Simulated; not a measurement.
# SnCoS4Cu2, PBEsol with spin-orbit coupling: a self-consistent calculation at fixed positions

Program: an electronic-structure code (development build), plane waves with its own PAW datasets. The cell is a crystal's, with a point defect. It was generated, and needn't be a real material.

## Input

Lengths are in Å, energies in eV and positions fractional. Keys for the starting density, mixing and convergence are left out.

```yaml
crystal:
  lattice:
    - [0.001151, 5.341834, -8.8e-05]
    - [5.340716, 0.001151, -0.001142]
    - [2.672076, 2.67158, -5.343096]
  atoms:
    - { symbol: Sn, position: [0.490975, 0.511115, 0.004772] }
    - { symbol: Co, position: [0.00677, 0.99588, 0.98824], spin: 3, spin_axis: [0.40831, 0.40824, -0.81647] }
    - { symbol: S, position: [0.365758, 0.380497, 0.727473] }
    - { symbol: S, position: [0.611779, 0.096995, 0.273404] }
    - { symbol: S, position: [0.873942, 0.879404, 0.741317] }
    - { symbol: Cu, position: [0.102546, 0.621498, 0.265189], spin: 1, spin_axis: [0.40831, 0.40824, -0.81647] }
    - { symbol: S, position: [0.762293, 0.253755, 0.495145] }
    - { symbol: Cu, position: [0.248411, 0.754186, 0.485714], spin: 1, spin_axis: [0.40831, 0.40824, -0.81647] }
kpoints:
  mp_grid: { grid: [4, 4, 4], shift: [0.0, 0.0, 0.5] }
magnetization:
  noncollinear: true
  spin_orbit: true
scf:
  occupations: { method: fermi_dirac }
hamiltonian:
  pseudopotentials: { kind: paw_fr }
  xc: pbesol
total_charge: 2
basis:
  ecutwfc: 420
```

## Result

- Free energy: -27777.9984 eV per cell, -3472.2498 eV per atom (its zero depends on the PAW datasets)
- Energy extrapolated to zero smearing: -27777.9173 eV per cell
- Valence electrons: 91
- k-points at the start of the run: 64
- Spin: spinor wavefunctions
- Total spin moment of the cell: about (-1.5, -0.4, -1.0) μB

Electrons near each atom are the smooth valence density's integral over a sphere (radii in Å: Sn 1.40, Co 1.39, S 1.32, Cu 1.40). The spheres may overlap, only waves up to 11 Å⁻¹ are summed, and the values aren't ionic charges. The spin moments are the program's own, under a smooth weight round each atom that overlaps its neighbours', so an atom can show some of a neighbour's spin and they needn't add up to the total.

| Atom | Electrons | Spin moment (x, y, z), μB |
|---|---|---|
| Sn 1 | 12.29 | 0.00, 0.00, 0.00 |
| Co 2 | 16.33 | -1.44, -0.43, -0.97 |
| S 3 | 5.22 | -0.03, -0.01, -0.02 |
| S 4 | 5.24 | 0.00, 0.00, 0.00 |
| S 5 | 5.34 | -0.02, -0.01, -0.01 |
| Cu 6 | 18.78 | -0.03, -0.01, -0.02 |
| S 7 | 5.19 | 0.05, 0.02, 0.04 |
| Cu 8 | 18.73 | 0.00, 0.00, 0.00 |

Long-wave Fourier components of the smooth valence density, as its integral over the cell times exp(-iG·r), in electrons:

| h k l | d, Å | Re | Im |
|---|---|---|---|
| 0 0 1 | 5.343 | 1.70 | -13.6 |
| 1 0 1 | 4.778 | -5.75 | 3.61 |
| 0 1 1 | 4.778 | 15.1 | -1.89 |
| 1 0 0 | 4.778 | 14.9 | -21.6 |
| 0 1 0 | 4.776 | -4.38 | 23.1 |
| 1 1 1 | 3.778 | 16.6 | 0.24 |
| 1 -1 0 | 3.776 | -8.26 | -1.15 |
| 1 1 2 | 3.085 | 38.4 | -19.3 |
| 1 1 0 | 3.084 | 35.0 | 21.5 |
| 1 -1 -1 | 3.084 | 40.9 | -23.8 |
| 1 -1 1 | 3.083 | 37.5 | 25.3 |
| 0 1 2 | 2.964 | 8.72 | 5.56 |
| 1 0 2 | 2.963 | -1.77 | -1.50 |
| 1 0 -1 | 2.963 | 11.6 | 20.1 |

This state isn't known to be the ground state.
